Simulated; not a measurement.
# NOH3, CAM-B3LYP: a self-consistent calculation at fixed positions

Program: an electronic-structure code (development build), plane waves with its own PAW datasets. The system is an isolated atom, molecule or cluster in a periodic box.

## Input

Lengths are in Å, energies in eV and positions fractional. Keys for the starting density, mixing and convergence are left out.

```yaml
crystal:
  lattice:
    - [11.153151, 0.0, 0.0]
    - [0.0, 11.279276, 0.0]
    - [0.0, 0.0, 10.999752]
  atoms:
    - { symbol: "N", position: [0.516621532, 0.482025344, 0.566560188] }
    - { symbol: O, position: [0.462066905, 0.577301757, 0.516907901] }
    - { symbol: H, position: [0.445459548, 0.422698243, 0.562427792] }
    - { symbol: H, position: [0.572521683, 0.467064012, 0.500922144] }
    - { symbol: H, position: [0.427478317, 0.559317512, 0.433439812] }
kpoints:
  mp_grid: { grid: [1, 1, 1], shift: [0, 0, 0] }
magnetization:
  spin_polarized: false
scf:
  occupations: { method: fermi_dirac, width: 0.0278 }
hamiltonian:
  pseudopotentials: { kind: paw }
  xc: cam_b3lyp
basis:
  ecutwfc: 420
```

## Result

- Free energy: -999.4908 eV per cell, -199.8982 eV per atom (its zero depends on the PAW datasets)
- Valence electrons: 14
- k-points at the start of the run: 1
- Spin: not polarised

Electrons near each atom are the smooth valence density's integral over a sphere (radii in Å: N 1.02, O 0.95, H 0.66). The spheres may overlap, only waves up to 11 Å⁻¹ are summed, and the values aren't ionic charges.

| Atom | Electrons |
|---|---|
| N 1 | 5.66 |
| O 2 | 6.02 |
| H 3 | 0.94 |
| H 4 | 1.08 |
| H 5 | 0.95 |

Long-wave Fourier components of the smooth valence density, as its integral over the cell times exp(-iG·r), in electrons:

| h k l | d, Å | Re | Im |
|---|---|---|---|
| 0 1 0 | 11.279 | -12.7 | 2.07 |
| 1 0 0 | 11.153 | -13.2 | -1.13 |
| 0 0 1 | 11.000 | -12.9 | 2.82 |
| 1 1 0 | 7.931 | 12.7 | -1.05 |
| 1 -1 0 | 7.931 | 11.1 | 2.83 |
| 0 1 1 | 7.875 | 11.8 | -4.69 |
| 0 1 -1 | 7.875 | 11.5 | 0.57 |
| 1 0 1 | 7.832 | 12.1 | -1.59 |
| 1 0 -1 | 7.832 | 12.3 | 3.81 |
| 1 1 1 | 6.433 | -11.8 | 3.58 |
| 1 1 -1 | 6.433 | -11.7 | -1.50 |
| 1 -1 1 | 6.433 | -9.94 | -0.33 |
| 1 -1 -1 | 6.433 | -10.5 | -5.31 |
| 0 2 0 | 5.640 | 9.21 | -3.23 |

This state isn't known to be the ground state.
